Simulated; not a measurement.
# KGdSe2, PBE with spin-orbit coupling: a self-consistent calculation at fixed positions

Program: an electronic-structure code (development build), plane waves with its own PAW datasets. The cell is a known structure type with other elements put in, at an estimated volume. It was generated, and needn't be a real material.

## Input

Lengths are in Å, energies in eV and positions fractional. Keys for the starting density, mixing and convergence are left out.

```yaml
crystal:
  lattice:
    - [2.08164, 3.605505, 0.0]
    - [-2.08164, 3.605505, 0.0]
    - [-2.08164, 1.201832, 7.661882]
  atoms:
    - { symbol: K, position: [0.5, 0.0, 0.5] }
    - { symbol: Gd, position: [0.0, 0.0, 0.0], spin: 7, spin_axis: [-0.25923, 0.14967, 0.95415] }
    - { symbol: Se, position: [0.2653, 0.4694, 0.7959] }
    - { symbol: Se, position: [0.7347, 0.5306, 0.2041] }
kpoints:
  mp_grid: { grid: [5, 5, 3], shift: [0.0, 0.5, 0.5] }
magnetization:
  noncollinear: true
  spin_orbit: true
scf:
  occupations: { method: fermi_dirac }
hamiltonian:
  pseudopotentials: { kind: paw_fr }
  xc: pbe
basis:
  ecutwfc: 420
```

## Result

- Free energy: -21825.6894 eV per cell, -5456.4223 eV per atom (its zero depends on the PAW datasets)
- Energy extrapolated to zero smearing: -21825.6890 eV per cell
- Valence electrons: 59
- k-points at the start of the run: 38
- Spin: spinor wavefunctions
- Total spin moment of the cell: about (0.5, -0.3, 6.9) μB

Electrons near each atom are the smooth valence density's integral over a sphere (radii in Å: K 1.40, Gd 1.40, Se 1.40). The spheres may overlap, only waves up to 11 Å⁻¹ are summed, and the values aren't ionic charges. The spin moments are the program's own, under a smooth weight round each atom that overlaps its neighbours', so an atom can show some of a neighbour's spin and they needn't add up to the total.

| Atom | Electrons | Spin moment (x, y, z), μB |
|---|---|---|
| K 1 | 7.87 | 0.00, 0.00, 0.00 |
| Gd 2 | 15.68 | 0.50, -0.29, 6.56 |
| Se 3 | 15.12 | 0.00, 0.00, 0.00 |
| Se 4 | 15.12 | 0.00, 0.00, 0.00 |

Long-wave Fourier components of the smooth valence density, as its integral over the cell times exp(-iG·r), in electrons:

| h k l | d, Å | Re | Im |
|---|---|---|---|
| 0 0 1 | 7.662 | 16.7 | 0.00 |
| 0 0 2 | 3.831 | -2.66 | 0.00 |
| 0 1 1 | 3.562 | 3.67 | 0.00 |
| 1 0 0 | 3.562 | 3.67 | 0.00 |
| 1 1 0 | 3.562 | 3.67 | 0.00 |
| 0 1 0 | 3.440 | -6.16 | 0.00 |
| 1 0 -1 | 3.440 | -6.16 | 0.00 |
| 1 1 1 | 3.440 | -6.16 | 0.00 |
| 1 1 -1 | 3.054 | 36.2 | 0.00 |
| 0 1 2 | 3.054 | 36.2 | 0.00 |
| 1 0 1 | 3.054 | 36.2 | 0.00 |
| 0 1 -1 | 2.837 | -4.63 | 0.00 |
| 1 0 -2 | 2.837 | -4.63 | 0.00 |
| 1 1 2 | 2.837 | -4.63 | 0.00 |

This state isn't known to be the ground state.
